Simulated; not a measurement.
# Os2Ba2, PBE: a self-consistent calculation at fixed positions

Program: an electronic-structure code (development build), plane waves with its own PAW datasets. The cell is a known structure type with other elements put in, then strained and with its atoms displaced. It was generated, and needn't be a real material.

## Input

Lengths are in Å, energies in eV and positions fractional. Keys for the starting density, mixing and convergence are left out.

```yaml
crystal:
  lattice:
    - [2.465191, 4.204767, 0.004776]
    - [-2.495867, 4.222478, 0.019499]
    - [-0.015779, 0.015021, 5.38476]
  atoms:
    - { symbol: Os, position: [0.005284, 0.979926, 0.01576] }
    - { symbol: Os, position: [0.992024, 0.013272, 0.507304] }
    - { symbol: Ba, position: [0.362676, 0.343253, 0.224815] }
    - { symbol: Ba, position: [0.626334, 0.681354, 0.741059] }
kpoints:
  mp_grid: { grid: [4, 4, 4], shift: [0.5, 0.5, 0.0] }
magnetization:
  spin_polarized: false
scf:
  occupations: { method: fermi_dirac }
  lower_state_search: "off"
hamiltonian:
  pseudopotentials: { kind: paw }
  xc: pbe
basis:
  ecutwfc: 420
```

## Result

- Free energy: -34664.5034 eV per cell, -8666.1259 eV per atom (its zero depends on the PAW datasets)
- Energy extrapolated to zero smearing: -34664.4307 eV per cell
- Valence electrons: 52
- k-points at the start of the run: 32
- Spin: not polarised

Electrons near each atom are the smooth valence density's integral over a sphere (radii in Å: Os 1.40, Ba 1.40). The spheres may overlap, only waves up to 11 Å⁻¹ are summed, and the values aren't ionic charges.

| Atom | Electrons |
|---|---|
| Os 1 | 14.79 |
| Os 2 | 14.75 |
| Ba 3 | 7.54 |
| Ba 4 | 7.53 |

Long-wave Fourier components of the smooth valence density, as its integral over the cell times exp(-iG·r), in electrons:

| h k l | d, Å | Re | Im |
|---|---|---|---|
| 0 0 1 | 5.385 | 0.65 | -0.64 |
| 0 1 0 | 4.289 | 18.4 | 0.94 |
| 1 0 0 | 4.262 | 16.4 | -0.06 |
| 1 1 0 | 4.213 | 20.2 | 0.86 |
| 0 1 1 | 3.368 | -7.44 | 1.35 |
| 1 0 -1 | 3.345 | 5.84 | -0.72 |
| 0 1 -1 | 3.342 | 6.67 | 1.37 |
| 1 0 1 | 3.338 | -6.40 | -2.27 |
| 1 1 1 | 3.327 | 7.73 | 1.21 |
| 1 1 -1 | 3.309 | -7.97 | 2.94 |
| 0 0 2 | 2.692 | 10.8 | -3.54 |
| 1 -1 0 | 2.480 | 18.2 | 0.28 |
| 1 2 0 | 2.452 | 17.9 | 0.22 |
| 2 1 0 | 2.437 | 17.6 | 0.49 |

This state isn't known to be the ground state.
